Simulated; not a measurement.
# NiNaO2, ωPBEh: a self-consistent calculation at fixed positions

Program: an electronic-structure code (development build), plane waves with its own PAW datasets. The cell is a known structure type with other elements put in, at an estimated volume. It was generated, and needn't be a real material.

## Input

Lengths are in Å, energies in eV and positions fractional. Keys for the starting density, mixing and convergence are left out.

```yaml
crystal:
  lattice:
    - [1.502807, 2.602936, 0.0]
    - [-1.502807, 2.602936, 0.0]
    - [0.0, -1.735288, 5.474341]
  atoms:
    - { symbol: Ni, position: [0.5, 0.5, 0.5], spin: 2.0 }
    - { symbol: Na, position: [0.0, 0.0, 0.0], spin: 0.0 }
    - { symbol: O, position: [0.235, 0.235, 0.705], spin: 0.0 }
    - { symbol: O, position: [0.765, 0.765, 0.295], spin: 0.0 }
kpoints:
  mp_grid: { grid: [7, 7, 4], shift: [0, 0, 0] }
magnetization:
  spin_polarized: true
scf:
  occupations: { method: gaussian, width: 0.0108 }
hamiltonian:
  pseudopotentials: { kind: paw }
  xc: wpbeh
basis:
  ecutwfc: 420
```

## Result

- Free energy: -8459.9282 eV per cell, -2114.9821 eV per atom (its zero depends on the PAW datasets)
- Energy extrapolated to zero smearing: -8459.9282 eV per cell
- Valence electrons: 39
- k-points at the start of the run: 60
- Spin: collinear
- Total spin moment of the cell: about 1.0 μB

Electrons near each atom are the smooth valence density's integral over a sphere (radii in Å: Ni 1.38, Na 1.40, O 0.95). The spheres may overlap, only waves up to 11 Å⁻¹ are summed, and the values aren't ionic charges. The spin moments are the program's own, from other spheres that don't overlap.

| Atom | Electrons | Spin moment, μB |
|---|---|---|
| Ni 1 | 17.66 | 1.33 |
| Na 2 | 8.50 | 0.01 |
| O 3 | 5.61 | -0.18 |
| O 4 | 5.61 | -0.18 |

Long-wave Fourier components of the smooth valence density, as its integral over the cell times exp(-iG·r), in electrons:

| h k l | d, Å | Re | Im |
|---|---|---|---|
| 0 0 1 | 5.474 | -11.3 | 0.00 |
| 0 0 2 | 2.737 | 12.1 | 0.00 |
| 0 1 0 | 2.571 | -5.41 | 0.00 |
| 1 0 0 | 2.571 | -5.41 | 0.00 |
| 1 1 -1 | 2.571 | -5.41 | 0.00 |
| 0 1 -1 | 2.481 | 10.7 | 0.00 |
| 1 1 0 | 2.481 | 10.7 | 0.00 |
| 1 0 -1 | 2.481 | 10.7 | 0.00 |
| 1 1 -2 | 2.198 | 23.2 | 0.00 |
| 0 1 1 | 2.198 | 23.2 | 0.00 |
| 1 0 1 | 2.198 | 23.2 | 0.00 |
| 0 1 -2 | 2.040 | -2.45 | 0.00 |
| 1 0 -2 | 2.040 | -2.45 | 0.00 |
| 1 1 1 | 2.040 | -2.45 | 0.00 |

A later search on this cell and these settings reached a state 14 meV per atom lower, so the state above isn't the ground state.
